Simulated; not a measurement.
# K3Tl3Ga3, RPBE: a self-consistent calculation at fixed positions

Program: an electronic-structure code (development build), plane waves with its own PAW datasets. The cell is a known structure type with other elements put in, at an estimated volume. It was generated, and needn't be a real material.

## Input

Lengths are in Å, energies in eV and positions fractional. Keys for the starting density, mixing and convergence are left out.

```yaml
crystal:
  lattice:
    - [4.106659, 7.11294, 0.0]
    - [-4.106659, 7.11294, 0.0]
    - [0.0, 0.0, 5.005724]
  atoms:
    - { symbol: K, position: [0.2433, 0.7567, 0.5] }
    - { symbol: K, position: [0.7567, 0.0, 0.5] }
    - { symbol: K, position: [0.0, 0.2433, 0.5] }
    - { symbol: Tl, position: [0.57157, 0.42843, 0.0] }
    - { symbol: Tl, position: [0.42843, 0.0, 0.0] }
    - { symbol: Tl, position: [0.0, 0.57157, 0.0] }
    - { symbol: Ga, position: [0.6667, 0.6666, 0.5] }
    - { symbol: Ga, position: [0.3333, 0.3334, 0.5] }
    - { symbol: Ga, position: [0.0, 0.0, 0.0] }
kpoints:
  mp_grid: { grid: [3, 3, 4], shift: [0.0, 0.0, 0.5] }
magnetization:
  spin_polarized: false
scf:
  occupations: { method: gaussian, width: 0.0467 }
  lower_state_search: "off"
hamiltonian:
  pseudopotentials: { kind: paw }
  xc: rpbe
basis:
  ecutwfc: 420
```

## Result

- Free energy: -50367.1281 eV per cell, -5596.3476 eV per atom (its zero depends on the PAW datasets)
- Energy extrapolated to zero smearing: -50367.1201 eV per cell
- Valence electrons: 105
- k-points at the start of the run: 8
- Spin: not polarised

Electrons near each atom are the smooth valence density's integral over a sphere (radii in Å: K 1.40, Tl 1.40, Ga 1.40). The spheres may overlap, only waves up to 11 Å⁻¹ are summed, and the values aren't ionic charges.

| Atom | Electrons |
|---|---|
| K 1 | 7.94 |
| K 2 | 7.94 |
| K 3 | 7.94 |
| Tl 4 | 11.18 |
| Tl 5 | 11.18 |
| Tl 6 | 11.18 |
| Ga 7 | 11.63 |
| Ga 8 | 11.63 |
| Ga 9 | 11.75 |

Long-wave Fourier components of the smooth valence density, as its integral over the cell times exp(-iG·r), in electrons:

| h k l | d, Å | Re | Im |
|---|---|---|---|
| 0 1 0 | 7.113 | -0.68 | 0.00 |
| 1 0 0 | 7.113 | -0.67 | 0.00 |
| 1 1 0 | 7.113 | -0.67 | 0.00 |
| 0 0 1 | 5.006 | -1.56 | 0.00 |
| 1 -1 0 | 4.107 | 14.9 | -2.90 |
| 1 2 0 | 4.107 | 14.9 | -2.90 |
| 2 1 0 | 4.107 | 14.9 | 2.90 |
| 0 1 1 | 4.094 | 6.91 | 0.00 |
| 0 1 -1 | 4.094 | 6.91 | 0.00 |
| 1 0 1 | 4.094 | 6.89 | 0.00 |
| 1 0 -1 | 4.094 | 6.89 | 0.00 |
| 1 1 1 | 4.094 | 6.89 | 0.00 |
| 1 1 -1 | 4.094 | 6.89 | 0.00 |
| 0 2 0 | 3.557 | 12.6 | 0.00 |

This state isn't known to be the ground state.
